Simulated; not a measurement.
# Ge3In4, PBE: a self-consistent calculation at fixed positions

Program: an electronic-structure code (development build), plane waves with its own PAW datasets. The cell is a known structure type with other elements put in, then strained and with its atoms displaced. It was generated, and needn't be a real material.

## Input

Lengths are in Å, energies in eV and positions fractional. Keys for the starting density, mixing and convergence are left out.

```yaml
crystal:
  lattice:
    - [0.651595, -3.871354, 9.8e-05]
    - [0.002928, 1.991746, -3.3783]
    - [11.735325, 0.007634, -0.005682]
  atoms:
    - { symbol: Ge, position: [0.094893, 0.064852, 0.009797] }
    - { symbol: In, position: [0.791254, 0.922675, 0.439405] }
    - { symbol: In, position: [0.356509, 0.235655, 0.564088] }
    - { symbol: In, position: [0.392107, 0.663867, 0.875027] }
    - { symbol: In, position: [0.576518, 0.325162, 0.117999] }
    - { symbol: Ge, position: [0.132311, 0.552316, 0.23804] }
    - { symbol: Ge, position: [0.941018, 0.453008, 0.720239] }
kpoints:
  mp_grid: { grid: [5, 5, 2], shift: [0.5, 0.0, 0.5] }
magnetization:
  spin_polarized: false
scf:
  occupations: { method: fermi_dirac }
  lower_state_search: "off"
hamiltonian:
  pseudopotentials: { kind: paw }
  xc: pbe
basis:
  ecutwfc: 420
```

## Result

- Free energy: -35272.1295 eV per cell, -5038.8756 eV per atom (its zero depends on the PAW datasets)
- Energy extrapolated to zero smearing: -35272.0821 eV per cell
- Valence electrons: 94
- k-points at the start of the run: 25
- Spin: not polarised

Electrons near each atom are the smooth valence density's integral over a sphere (radii in Å: Ge 1.40, In 1.40). The spheres may overlap, only waves up to 11 Å⁻¹ are summed, and the values aren't ionic charges.

| Atom | Electrons |
|---|---|
| Ge 1 | 13.28 |
| In 2 | 11.55 |
| In 3 | 11.68 |
| In 4 | 11.63 |
| In 5 | 11.88 |
| Ge 6 | 12.83 |
| Ge 7 | 12.77 |

Long-wave Fourier components of the smooth valence density, as its integral over the cell times exp(-iG·r), in electrons:

| h k l | d, Å | Re | Im |
|---|---|---|---|
| 0 0 1 | 11.517 | 7.01 | -0.38 |
| 0 0 2 | 5.759 | 4.94 | -8.23 |
| 0 0 3 | 3.839 | -4.78 | -1.16 |
| 1 -1 0 | 3.383 | 1.36 | 2.51 |
| 1 0 1 | 3.381 | 0.25 | -9.78 |
| 0 1 0 | 3.378 | -10.1 | -8.48 |
| 1 0 0 | 3.335 | 8.18 | -9.50 |
| 1 -1 1 | 3.334 | -1.55 | -4.30 |
| 0 1 1 | 3.332 | -2.04 | -3.12 |
| 1 -1 -1 | 3.165 | 1.13 | 0.07 |
| 1 0 2 | 3.161 | -11.2 | 0.23 |
| 0 1 -1 | 3.158 | -3.13 | 3.50 |
| 1 0 -1 | 3.051 | 0.28 | -8.50 |
| 0 1 2 | 3.048 | 9.47 | -0.26 |

This state isn't known to be the ground state.
